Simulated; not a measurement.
# CdGe2Te4, a composed functional: a self-consistent calculation at fixed positions

Program: an electronic-structure code (development build), plane waves with its own PAW datasets. The cell is a known structure type with other elements put in, at an estimated volume. It was generated, and needn't be a real material.

## Input

Lengths are in Å, energies in eV and positions fractional. Keys for the starting density, mixing and convergence are left out.

```yaml
crystal:
  lattice:
    - [0.0, 6.126524, 0.0]
    - [6.126524, 0.0, 0.0]
    - [3.063262, 3.063262, -6.122081]
  atoms:
    - { symbol: Cd, position: [0.0, 0.0, 0.0] }
    - { symbol: Ge, position: [0.5, 0.5, 0.0] }
    - { symbol: Ge, position: [0.75, 0.25, 0.5] }
    - { symbol: Te, position: [0.37, 0.39, 0.74] }
    - { symbol: Te, position: [0.61, 0.11, 0.26] }
    - { symbol: Te, position: [0.89, 0.87, 0.74] }
    - { symbol: Te, position: [0.13, 0.63, 0.26] }
kpoints:
  mp_grid: { grid: [2, 2, 2], shift: [0, 0, 0] }
magnetization:
  spin_polarized: false
scf:
  occupations: { method: fermi_dirac }
hamiltonian:
  pseudopotentials: { kind: paw }
  xc: { exchange: pbe, correlation: pbe, exx: { coeff: 0.288 } }
basis:
  ecutwfc: 420
```

## Result

The hybrid ran on the mesh above. Its free energy and density were then corrected to a 4×4×3 mesh, by adding the change that a PBE run showed between the two meshes.

- Free energy: -44785.9279 eV per cell, -6397.9897 eV per atom (its zero depends on the PAW datasets)
- Valence electrons: 112
- k-points at the start of the run: 4
- Spin: not polarised

Electrons near each atom are the smooth valence density's integral over a sphere (radii in Å: Cd 1.40, Ge 1.40, Te 1.40). The spheres may overlap, only waves up to 11 Å⁻¹ are summed, and the values aren't ionic charges.

| Atom | Electrons |
|---|---|
| Cd 1 | 18.91 |
| Ge 2 | 12.74 |
| Ge 3 | 12.74 |
| Te 4 | 14.17 |
| Te 5 | 14.17 |
| Te 6 | 14.16 |
| Te 7 | 14.16 |

Long-wave Fourier components of the smooth valence density, as its integral over the cell times exp(-iG·r), in electrons:

| h k l | d, Å | Re | Im |
|---|---|---|---|
| 0 0 1 | 6.122 | 14.4 | 0.00 |
| 0 1 0 | 5.479 | 5.28 | -9.63 |
| 0 1 1 | 5.479 | 5.28 | 9.63 |
| 1 0 0 | 5.479 | 5.28 | 9.63 |
| 1 0 1 | 5.479 | 5.29 | -9.63 |
| 1 1 1 | 4.332 | 15.9 | 0.00 |
| 1 -1 0 | 4.332 | 15.9 | 0.00 |
| 1 1 0 | 3.536 | 35.7 | 42.5 |
| 1 1 2 | 3.536 | 35.7 | -42.5 |
| 1 -1 1 | 3.536 | 35.7 | 42.5 |
| 1 -1 -1 | 3.536 | 35.7 | -42.5 |
| 0 1 2 | 3.397 | 4.30 | -11.8 |
| 0 1 -1 | 3.397 | 4.30 | 11.8 |
| 1 0 2 | 3.397 | 4.30 | 11.8 |

This state isn't known to be the ground state.
